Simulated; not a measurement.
# Re2Cu2O6, PBE +U: a self-consistent calculation at fixed positions

Program: an electronic-structure code (development build), plane waves with its own PAW datasets. The cell is a known structure type with other elements put in, at an estimated volume. It was generated, and needn't be a real material.

## Input

Lengths are in Å, energies in eV and positions fractional. Keys for the starting density, mixing and convergence are left out.

```yaml
crystal:
  lattice:
    - [2.58386685, 4.47538784, 0.0]
    - [-2.58386685, 4.47538784, 0.0]
    - [0.0, -2.98358819, 4.28932576]
  atoms:
    - { symbol: Re, position: [0.0, 0.0, 0.0] }
    - { symbol: Re, position: [0.5, 0.5, 0.5] }
    - { symbol: Cu, position: [0.22182, 0.22182, 0.66546] }
    - { symbol: Cu, position: [0.72182, 0.72182, 0.16546] }
    - { symbol: O, position: [0.40214, 0.52234, 0.86092] }
    - { symbol: O, position: [0.93644, 0.40214, 0.86092] }
    - { symbol: O, position: [0.52234, 0.93644, 0.86092] }
    - { symbol: O, position: [0.43644, 0.02234, 0.36092] }
    - { symbol: O, position: [0.02234, 0.90214, 0.36092] }
    - { symbol: O, position: [0.90214, 0.43644, 0.36092] }
kpoints:
  mp_grid: { grid: [4, 4, 4], shift: [0.0, 0.0, 0.5] }
magnetization:
  spin_polarized: true
scf:
  occupations: { method: gaussian, width: 0.2783 }
hamiltonian:
  pseudopotentials: { kind: paw }
  xc: pbe
  hubbard:
    projectors: all-electron-ortho-atomic
    sites:
      - { species: Cu, l: d, u_eff: 5.73 }
      - { species: Re, l: d, u_eff: 2.81 }
basis:
  ecutwfc: 420
```

## Result

- Free energy: -38368.6212 eV per cell, -3836.8621 eV per atom (its zero depends on the PAW datasets)
- Energy extrapolated to zero smearing: -38368.5522 eV per cell
- Valence electrons: 104
- k-points at the start of the run: 32 (the crystal's symmetry wasn't imposed)
- Spin: collinear
- Total spin moment of the cell: about 0.0 μB

Electrons near each atom are the smooth valence density's integral over a sphere (radii in Å: Re 1.40, Cu 1.40, O 0.95). The spheres may overlap, only waves up to 11 Å⁻¹ are summed, and the values aren't ionic charges. The spin moments are the program's own, from other spheres that don't overlap.

| Atom | Electrons | Spin moment, μB |
|---|---|---|
| Re 1 | 13.23 | 1.68 |
| Re 2 | 13.23 | -1.68 |
| Cu 3 | 20.67 | -0.02 |
| Cu 4 | 20.67 | 0.02 |
| O 5 | 5.71 | 0.01 |
| O 6 | 5.71 | 0.01 |
| O 7 | 5.71 | 0.01 |
| O 8 | 5.71 | -0.01 |
| O 9 | 5.71 | -0.01 |
| O 10 | 5.71 | -0.01 |

Long-wave Fourier components of the smooth valence density, as its integral over the cell times exp(-iG·r), in electrons:

| h k l | d, Å | Re | Im |
|---|---|---|---|
| 1 1 0 | 3.674 | -16.2 | -17.4 |
| 0 1 -1 | 3.674 | -16.2 | 17.4 |
| 1 0 -1 | 3.674 | -16.2 | 17.4 |
| 0 1 1 | 2.612 | 30.2 | 11.9 |
| 1 0 1 | 2.612 | 30.2 | 11.9 |
| 1 1 -2 | 2.612 | 30.2 | -11.9 |
| 1 -1 0 | 2.584 | 31.8 | 0.00 |
| 1 2 -1 | 2.584 | 31.8 | 0.00 |
| 2 1 -1 | 2.584 | 31.8 | 0.00 |
| 1 2 0 | 2.213 | -7.40 | 6.18 |
| 2 1 0 | 2.213 | 7.40 | -6.18 |
| 1 -1 1 | 2.213 | -7.40 | 6.18 |
| 1 -1 -1 | 2.213 | 7.40 | 6.18 |
| 1 2 -2 | 2.213 | 7.40 | 6.18 |

This state isn't known to be the ground state.
